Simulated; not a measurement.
# Ir4Lu4Co4N2, a composed functional: a self-consistent calculation at fixed positions

Program: an electronic-structure code (development build), plane waves with its own PAW datasets. The cell is a stack of two films. It was generated, and needn't be a real material.

## Input

Lengths are in Å, energies in eV and positions fractional. Keys for the starting density, mixing and convergence are left out.

```yaml
crystal:
  lattice:
    - [3.116567, -0.020297, 0.039729]
    - [-0.030576, 4.620065, 0.044622]
    - [0.190981, 0.142393, 15.063459]
  atoms:
    - { symbol: Ir, position: [0.569555, 0.947677, 0.070918] }
    - { symbol: Ir, position: [0.568847, 0.396803, 0.272413] }
    - { symbol: Ir, position: [0.551613, 0.886371, 0.429228] }
    - { symbol: Ir, position: [0.545673, 0.392274, 0.604188] }
    - { symbol: Lu, position: [0.035696, 0.389263, 0.089272] }
    - { symbol: Lu, position: [0.986942, 0.934771, 0.265548] }
    - { symbol: Lu, position: [0.012181, 0.418139, 0.435912] }
    - { symbol: Lu, position: [0.034572, 0.923257, 0.563713] }
    - { symbol: Co, position: [0.297702, 0.926149, 0.743501] }
    - { symbol: Co, position: [0.933011, 0.765457, 0.881045] }
    - { symbol: Co, position: [0.412103, 0.248347, 0.867678] }
    - { symbol: Co, position: [0.931091, 0.428937, 0.750847] }
    - { symbol: "N", position: [0.369762, 0.620982, 0.934554] }
    - { symbol: "N", position: [0.880209, 0.056775, 0.799713] }
kpoints:
  mp_grid: { grid: [6, 4, 2], shift: [0.0, 0.0, 0.0] }
magnetization:
  spin_polarized: false
scf:
  occupations: { method: methfessel_paxton, width: 0.141 }
  lower_state_search: "off"
hamiltonian:
  pseudopotentials: { kind: paw }
  xc: { exchange: r2scan, correlation: pbe }
basis:
  ecutwfc: 500
```

## Result

- Free energy: -128045.5071 eV per cell, -9146.1076 eV per atom (its zero depends on the PAW datasets)
- Energy extrapolated to zero smearing: -128045.5075 eV per cell
- Valence electrons: 246
- k-points at the start of the run: 28
- Spin: not polarised

Electrons near each atom are the smooth valence density's integral over a sphere (radii in Å: Ir 1.40, Lu 1.40, Co 1.39, N 1.02). The spheres may overlap, only waves up to 11 Å⁻¹ are summed, and the values aren't ionic charges.

| Atom | Electrons |
|---|---|
| Ir 1 | 15.96 |
| Ir 2 | 16.11 |
| Ir 3 | 16.35 |
| Ir 4 | 16.00 |
| Lu 5 | 23.07 |
| Lu 6 | 23.18 |
| Lu 7 | 23.26 |
| Lu 8 | 23.38 |
| Co 9 | 17.45 |
| Co 10 | 17.67 |
| Co 11 | 16.86 |
| Co 12 | 16.96 |
| N 13 | 4.85 |
| N 14 | 5.28 |

Long-wave Fourier components of the smooth valence density, as its integral over the cell times exp(-iG·r), in electrons:

| h k l | d, Å | Re | Im |
|---|---|---|---|
| 0 0 1 | 15.058 | -13.3 | 5.78 |
| 0 0 2 | 7.529 | -4.79 | 9.99 |
| 0 0 3 | 5.019 | -22.4 | -9.98 |
| 0 1 0 | 4.619 | 7.50 | -7.55 |
| 0 1 1 | 4.440 | -7.50 | -3.49 |
| 0 1 -1 | 4.392 | -1.58 | -6.56 |
| 0 1 2 | 3.972 | -16.9 | 1.66 |
| 0 1 -2 | 3.904 | 0.24 | 7.25 |
| 0 0 4 | 3.764 | 0.42 | -33.2 |
| 0 1 3 | 3.432 | -20.4 | 24.6 |
| 0 1 -3 | 3.366 | 14.1 | -20.2 |
| 1 0 0 | 3.116 | 39.5 | -1.13 |
| 1 0 1 | 3.067 | 3.76 | -8.43 |
| 1 0 -1 | 3.036 | -22.6 | 3.47 |

This state isn't known to be the ground state.
